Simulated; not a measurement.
# Y2Cd6, PBE: a self-consistent calculation at fixed positions

Program: an electronic-structure code (development build), plane waves with its own PAW datasets. The cell is a crystal's, with a point defect. It was generated, and needn't be a real material.

## Input

Lengths are in Å, energies in eV and positions fractional. Keys for the starting density, mixing and convergence are left out.

```yaml
crystal:
  lattice:
    - [3.529794, 5.433344, 0.019106]
    - [3.54142, -5.440882, -0.018964]
    - [-9.7e-05, -0.01695, -4.855841]
  atoms:
    - { symbol: "Y", position: [0.83744, 0.143081, 0.764667] }
    - { symbol: Cd, position: [0.165278, 0.811454, 0.239395] }
    - { symbol: Cd, position: [0.390053, 0.644274, 0.726274] }
    - { symbol: "Y", position: [0.670564, 0.341084, 0.243655] }
    - { symbol: Cd, position: [0.322358, 0.127684, 0.755402] }
    - { symbol: Cd, position: [0.707047, 0.859573, 0.196252] }
    - { symbol: Cd, position: [0.101904, 0.332839, 0.2413] }
    - { symbol: Cd, position: [0.901862, 0.681701, 0.717786] }
kpoints:
  mp_grid: { grid: [3, 3, 4], shift: [0.5, 0.5, 0.0] }
magnetization:
  spin_polarized: false
scf:
  occupations: { method: fermi_dirac }
  lower_state_search: "off"
hamiltonian:
  pseudopotentials: { kind: paw }
  xc: pbe
basis:
  ecutwfc: 420
```

## Result

- Free energy: -57224.0948 eV per cell, -7153.0119 eV per atom (its zero depends on the PAW datasets)
- Energy extrapolated to zero smearing: -57224.0224 eV per cell
- Valence electrons: 142
- k-points at the start of the run: 19
- Spin: not polarised

Electrons near each atom are the smooth valence density's integral over a sphere (radii in Å: Y 1.40, Cd 1.40). The spheres may overlap, only waves up to 11 Å⁻¹ are summed, and the values aren't ionic charges.

| Atom | Electrons |
|---|---|
| Y 1 | 9.04 |
| Cd 2 | 18.73 |
| Cd 3 | 18.66 |
| Y 4 | 8.94 |
| Cd 5 | 18.77 |
| Cd 6 | 18.87 |
| Cd 7 | 18.88 |
| Cd 8 | 18.82 |

Long-wave Fourier components of the smooth valence density, as the integral over the cell of the density times exp(-iG·r), in electrons:

| h k l | d, Å | Re | Im |
|---|---|---|---|
| 0 1 0 | 5.934 | 3.88 | 18.0 |
| 1 0 0 | 5.922 | 12.0 | -10.7 |
| 1 -1 0 | 5.437 | 3.32 | 2.16 |
| 0 0 1 | 4.856 | 3.38 | 0.52 |
| 0 1 1 | 3.765 | 3.63 | -6.25 |
| 1 0 -1 | 3.762 | -7.47 | 19.3 |
| 0 1 -1 | 3.751 | 9.39 | 3.18 |
| 1 0 1 | 3.748 | 5.55 | -12.4 |
| 1 -1 -1 | 3.634 | -15.3 | -2.81 |
| 1 -1 1 | 3.609 | 18.6 | 12.2 |
| 1 1 0 | 3.536 | -12.7 | 2.21 |
| 1 -2 0 | 3.228 | -1.71 | -9.31 |
| 2 -1 0 | 3.223 | -12.1 | -1.16 |
| 0 2 0 | 2.967 | -34.5 | -2.80 |

This state isn't known to be the ground state.
